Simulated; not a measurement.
# In2Fe2Li6, a composed functional: a self-consistent calculation at fixed positions

Program: an electronic-structure code (development build), plane waves with its own PAW datasets. The cell is a known structure type with other elements put in, at an estimated volume. It was generated, and needn't be a real material.

## Input

Lengths are in Å, energies in eV and positions fractional. Keys for the starting density, mixing and convergence are left out.

```yaml
crystal:
  lattice:
    - [3.589532, 0.0, 0.0]
    - [-1.794766, 3.10863, 0.0]
    - [0.0, 0.0, 13.135723]
  atoms:
    - { symbol: In, position: [0.0, 0.0, 0.0] }
    - { symbol: In, position: [0.0, 0.0, 0.5] }
    - { symbol: Fe, position: [0.66667, 0.33333, 0.25] }
    - { symbol: Fe, position: [0.33333, 0.66667, 0.75] }
    - { symbol: Li, position: [0.66667, 0.33333, 0.085] }
    - { symbol: Li, position: [0.33333, 0.66667, 0.585] }
    - { symbol: Li, position: [0.66667, 0.33333, 0.415] }
    - { symbol: Li, position: [0.33333, 0.66667, 0.915] }
    - { symbol: Li, position: [0.0, 0.0, 0.25] }
    - { symbol: Li, position: [0.0, 0.0, 0.75] }
kpoints:
  mp_grid: { grid: [6, 6, 2], shift: [0.0, 0.0, 0.0] }
magnetization:
  spin_polarized: false
scf:
  occupations: { method: fermi_dirac }
  lower_state_search: "off"
hamiltonian:
  pseudopotentials: { kind: paw }
  xc: { exchange: r2scan, correlation: pbesol }
basis:
  ecutwfc: 500
```

## Result

- Free energy: -21438.9454 eV per cell, -2143.8945 eV per atom (its zero depends on the PAW datasets)
- Energy extrapolated to zero smearing: -21438.7415 eV per cell
- Valence electrons: 76
- k-points at the start of the run: 14
- Spin: not polarised

Electrons near each atom are the smooth valence density's integral over a sphere (radii in Å: In 1.40, Fe 1.40, Li 1.40). The spheres may overlap, only waves up to 11 Å⁻¹ are summed, and the values aren't ionic charges.

| Atom | Electrons |
|---|---|
| In 1 | 11.67 |
| In 2 | 11.67 |
| Fe 3 | 15.48 |
| Fe 4 | 15.48 |
| Li 5 | 3.46 |
| Li 6 | 3.46 |
| Li 7 | 3.46 |
| Li 8 | 3.46 |
| Li 9 | 3.70 |
| Li 10 | 3.70 |

Long-wave Fourier components of the smooth valence density, as its integral over the cell times exp(-iG·r), in electrons:

| h k l | d, Å | Re | Im |
|---|---|---|---|
| 0 0 2 | 6.568 | -7.15 | 0.00 |
| 0 0 4 | 3.284 | 40.1 | 0.00 |
| 0 1 0 | 3.109 | 3.75 | 0.00 |
| 1 0 0 | 3.109 | 3.75 | 0.00 |
| 1 -1 0 | 3.109 | 3.75 | 0.00 |
| 0 1 1 | 3.025 | -23.2 | 0.00 |
| 0 1 -1 | 3.025 | 23.2 | 0.00 |
| 1 0 1 | 3.025 | 23.2 | 0.00 |
| 1 0 -1 | 3.025 | -23.2 | 0.00 |
| 1 -1 1 | 3.025 | -23.2 | 0.00 |
| 1 -1 -1 | 3.025 | 23.2 | 0.00 |
| 0 1 2 | 2.810 | 19.9 | 0.00 |
| 0 1 -2 | 2.810 | 19.9 | 0.00 |
| 1 0 2 | 2.810 | 19.9 | 0.00 |

This state isn't known to be the ground state.
